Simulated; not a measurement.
# Eu4I4Cl4, r2SCAN: a self-consistent calculation at fixed positions

Program: an electronic-structure code (development build), plane waves with its own PAW datasets. The cell is a known structure type with other elements put in, at an estimated volume. It was generated, and needn't be a real material.

## Input

Lengths are in Å, energies in eV and positions fractional. Keys for the starting density, mixing and convergence are left out.

```yaml
crystal:
  lattice:
    - [8.167342, 0.0, 0.0]
    - [0.0, 4.624352, 0.0]
    - [0.0, 0.0, 9.559115]
  atoms:
    - { symbol: Eu, position: [0.72653, 0.75, 0.37198] }
    - { symbol: Eu, position: [0.77347, 0.25, 0.87198] }
    - { symbol: Eu, position: [0.22653, 0.75, 0.12802] }
    - { symbol: Eu, position: [0.27347, 0.25, 0.62802] }
    - { symbol: I, position: [0.02693, 0.25, 0.33271] }
    - { symbol: I, position: [0.47307, 0.75, 0.83271] }
    - { symbol: I, position: [0.52693, 0.25, 0.16729] }
    - { symbol: I, position: [0.97307, 0.75, 0.66729] }
    - { symbol: Cl, position: [0.6442, 0.25, 0.5642] }
    - { symbol: Cl, position: [0.8558, 0.75, 0.0642] }
    - { symbol: Cl, position: [0.1442, 0.25, 0.9358] }
    - { symbol: Cl, position: [0.3558, 0.75, 0.4358] }
kpoints:
  mp_grid: { grid: [3, 4, 2], shift: [0.5, 0.0, 0.5] }
magnetization:
  spin_polarized: false
scf:
  occupations: { method: fermi_dirac }
  lower_state_search: standard
hamiltonian:
  pseudopotentials: { kind: paw }
  xc: r2scan
basis:
  ecutwfc: 500
```

## Result

- Free energy: -69563.0280 eV per cell, -5796.9190 eV per atom (its zero depends on the PAW datasets)
- Energy extrapolated to zero smearing: -69562.7157 eV per cell
- Valence electrons: 164
- k-points at the start of the run: 12 (the crystal's symmetry wasn't imposed)
- Spin: not polarised

Electrons near each atom are the smooth valence density's integral over a sphere (radii in Å: Eu 1.40, I 1.40, Cl 1.28). The spheres may overlap, only waves up to 11 Å⁻¹ are summed, and the values aren't ionic charges.

| Atom | Electrons |
|---|---|
| Eu 1 | 14.72 |
| Eu 2 | 14.72 |
| Eu 3 | 14.72 |
| Eu 4 | 14.72 |
| I 5 | 15.17 |
| I 6 | 15.17 |
| I 7 | 15.17 |
| I 8 | 15.17 |
| Cl 9 | 6.26 |
| Cl 10 | 6.26 |
| Cl 11 | 6.26 |
| Cl 12 | 6.26 |

Long-wave Fourier components of the smooth valence density, as its integral over the cell times exp(-iG·r), in electrons:

| h k l | d, Å | Re | Im |
|---|---|---|---|
| 1 0 1 | 6.210 | -9.55 | 0.00 |
| 1 0 -1 | 6.210 | -9.55 | 0.00 |
| 0 0 2 | 4.780 | -14.5 | 0.00 |
| 0 1 1 | 4.163 | -1.36 | 0.00 |
| 0 1 -1 | 4.163 | 1.42 | 0.00 |
| 1 0 2 | 4.125 | -29.3 | 0.00 |
| 1 0 -2 | 4.125 | 29.3 | 0.00 |
| 2 0 0 | 4.084 | -3.18 | 0.00 |
| 2 0 1 | 3.755 | -16.4 | 0.00 |
| 2 0 -1 | 3.755 | 16.4 | 0.00 |
| 1 1 1 | 3.709 | 22.0 | 0.00 |
| 1 1 -1 | 3.709 | 22.1 | 0.00 |
| 1 -1 1 | 3.709 | -22.1 | 0.00 |
| 1 -1 -1 | 3.709 | -22.0 | 0.00 |

This state isn't known to be the ground state.
